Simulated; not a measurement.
# S2CuSc, a composed functional: a self-consistent calculation at fixed positions

Program: an electronic-structure code (development build), plane waves with its own PAW datasets. The cell is a slab in vacuum. It was generated, and needn't be a real material.

## Input

Lengths are in Å, energies in eV and positions fractional. Keys for the starting density, mixing and convergence are left out.

```yaml
crystal:
  lattice:
    - [5.884529, 0.0, 0.0]
    - [0.224147, 3.708945, 0.0]
    - [0.0, 0.0, 19.2880381]
  atoms:
    - { symbol: S, position: [0.792848, 0.077423, 0.55931236] }
    - { symbol: S, position: [0.228404, 0.572012, 0.50601035] }
    - { symbol: Cu, position: [0.428419, 0.030418, 0.55483984] }
    - { symbol: Sc, position: [0.970183, 0.080278, 0.44068764] }
kpoints:
  mp_grid: { grid: [3, 5, 1], shift: [0.5, 0.0, 0.0] }
magnetization:
  spin_polarized: false
scf:
  occupations: { method: fermi_dirac }
  lower_state_search: "off"
hamiltonian:
  pseudopotentials: { kind: paw }
  xc: { exchange: r2scan, correlation: pbesol }
efield:
  axis: 3
  dipole_correction: true
  amplitude: 0.272
basis:
  ecutwfc: 500
```

## Result

- Free energy: -10597.2449 eV per cell, -2649.3112 eV per atom (its zero depends on the PAW datasets)
- Energy extrapolated to zero smearing: -10597.1814 eV per cell
- Valence electrons: 42
- k-points at the start of the run: 8
- Spin: not polarised

Electrons near each atom are the smooth valence density's integral over a sphere (radii in Å: S 1.32, Cu 1.40, Sc 1.40). The spheres may overlap, only waves up to 11 Å⁻¹ are summed, and the values aren't ionic charges.

| Atom | Electrons |
|---|---|
| S 1 | 5.26 |
| S 2 | 5.32 |
| Cu 3 | 18.45 |
| Sc 4 | 9.27 |

Long-wave Fourier components of the smooth valence density, as its integral over the cell times exp(-iG·r), in electrons:

| h k l | d, Å | Re | Im |
|---|---|---|---|
| 0 0 1 | 19.288 | -39.1 | 4.85 |
| 0 0 2 | 9.644 | 31.4 | -9.09 |
| 0 0 3 | 6.429 | -20.6 | 12.1 |
| 1 0 0 | 5.874 | -4.91 | -5.97 |
| 1 0 1 | 5.619 | 6.30 | -1.91 |
| 1 0 -1 | 5.619 | 3.21 | 13.8 |
| 1 0 2 | 5.017 | -7.17 | 8.57 |
| 1 0 -2 | 5.017 | -1.23 | -20.2 |
| 0 0 4 | 4.822 | 8.99 | -13.3 |
| 1 0 3 | 4.337 | 7.31 | -13.3 |
| 1 0 -3 | 4.337 | -1.03 | 23.9 |
| 0 0 5 | 3.858 | 1.60 | 12.8 |
| 1 0 4 | 3.727 | -6.55 | 15.7 |
| 1 0 -4 | 3.727 | 3.45 | -24.4 |

This state isn't known to be the ground state.
